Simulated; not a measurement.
# Ge2Cu2Sr3, revPBE +U with spin-orbit coupling: a self-consistent calculation at fixed positions

Program: an electronic-structure code (development build), plane waves with its own PAW datasets. The cell is a known structure type with other elements put in, at an estimated volume. It was generated, and needn't be a real material.

## Input

Lengths are in Å, energies in eV and positions fractional. Keys for the starting density, mixing and convergence are left out.

```yaml
crystal:
  lattice:
    - [0.0, 0.0, 4.825131]
    - [4.07011, 0.0, 0.0]
    - [2.035055, 9.495758, -2.412565]
  atoms:
    - { symbol: Ge, position: [0.361, 0.639, 0.722] }
    - { symbol: Ge, position: [0.639, 0.361, 0.278] }
    - { symbol: Cu, position: [0.434, 0.066, 0.868], spin: 1, spin_axis: [0.20337, 0.94895, -0.2411] }
    - { symbol: Cu, position: [0.566, 0.934, 0.132], spin: 1, spin_axis: [0.20337, 0.94895, -0.2411] }
    - { symbol: Sr, position: [0.0, 0.5, 0.0] }
    - { symbol: Sr, position: [0.185, 0.815, 0.37] }
    - { symbol: Sr, position: [0.815, 0.185, 0.63] }
kpoints:
  mp_grid: { grid: [4, 5, 2], shift: [0.0, 0.0, 0.5] }
magnetization:
  noncollinear: true
  spin_orbit: true
scf:
  occupations: { method: fermi_dirac }
hamiltonian:
  pseudopotentials: { kind: paw_fr }
  xc: revpbe
  hubbard:
    projectors: all-electron-ortho-atomic
    sites: [{ species: Cu, l: d, u_eff: 5.79 }]
basis:
  ecutwfc: 420
```

## Result

- Free energy: -32507.5580 eV per cell, -4643.9369 eV per atom (its zero depends on the PAW datasets)
- Energy extrapolated to zero smearing: -32507.5147 eV per cell
- Valence electrons: 96
- k-points at the start of the run: 20
- Spin: spinor wavefunctions, with every site's spin moment under 0.01 μB

Electrons near each atom are the smooth valence density's integral over a sphere (radii in Å: Ge 1.40, Cu 1.40, Sr 1.40). The spheres may overlap, only waves up to 11 Å⁻¹ are summed, and the values aren't ionic charges.

| Atom | Electrons |
|---|---|
| Ge 1 | 12.93 |
| Ge 2 | 12.93 |
| Cu 3 | 18.55 |
| Cu 4 | 18.55 |
| Sr 5 | 7.99 |
| Sr 6 | 8.05 |
| Sr 7 | 8.05 |

Eigenvalues of the Hubbard occupation matrices (spin and orbital together):

- Cu 3 3d: 0.98 0.98 0.98 0.98 0.99 0.99 0.99 0.99 0.99 0.99
- Cu 4 3d: 0.98 0.98 0.98 0.98 0.99 0.99 0.99 0.99 0.99 0.99

Long-wave Fourier components of the smooth valence density, as its integral over the cell times exp(-iG·r), in electrons:

| h k l | d, Å | Re | Im |
|---|---|---|---|
| 0 0 1 | 9.496 | 16.9 | 0.00 |
| 0 0 2 | 4.748 | -19.4 | 0.00 |
| 1 0 0 | 4.677 | -34.0 | 0.00 |
| 1 0 -1 | 4.677 | -34.0 | 0.00 |
| 0 1 0 | 3.980 | 14.0 | 0.00 |
| 0 1 1 | 3.980 | 14.0 | 0.00 |
| 1 0 1 | 3.837 | 3.49 | 0.00 |
| 1 0 -2 | 3.837 | 3.49 | 0.00 |
| 0 1 2 | 3.424 | 12.7 | 0.00 |
| 0 1 -1 | 3.424 | 12.7 | 0.00 |
| 0 0 3 | 3.165 | -0.95 | 0.00 |
| 1 1 0 | 3.111 | -5.12 | 0.00 |
| 1 -1 -1 | 3.111 | -5.12 | 0.00 |
| 1 0 2 | 2.985 | 33.2 | 0.00 |

This state isn't known to be the ground state.
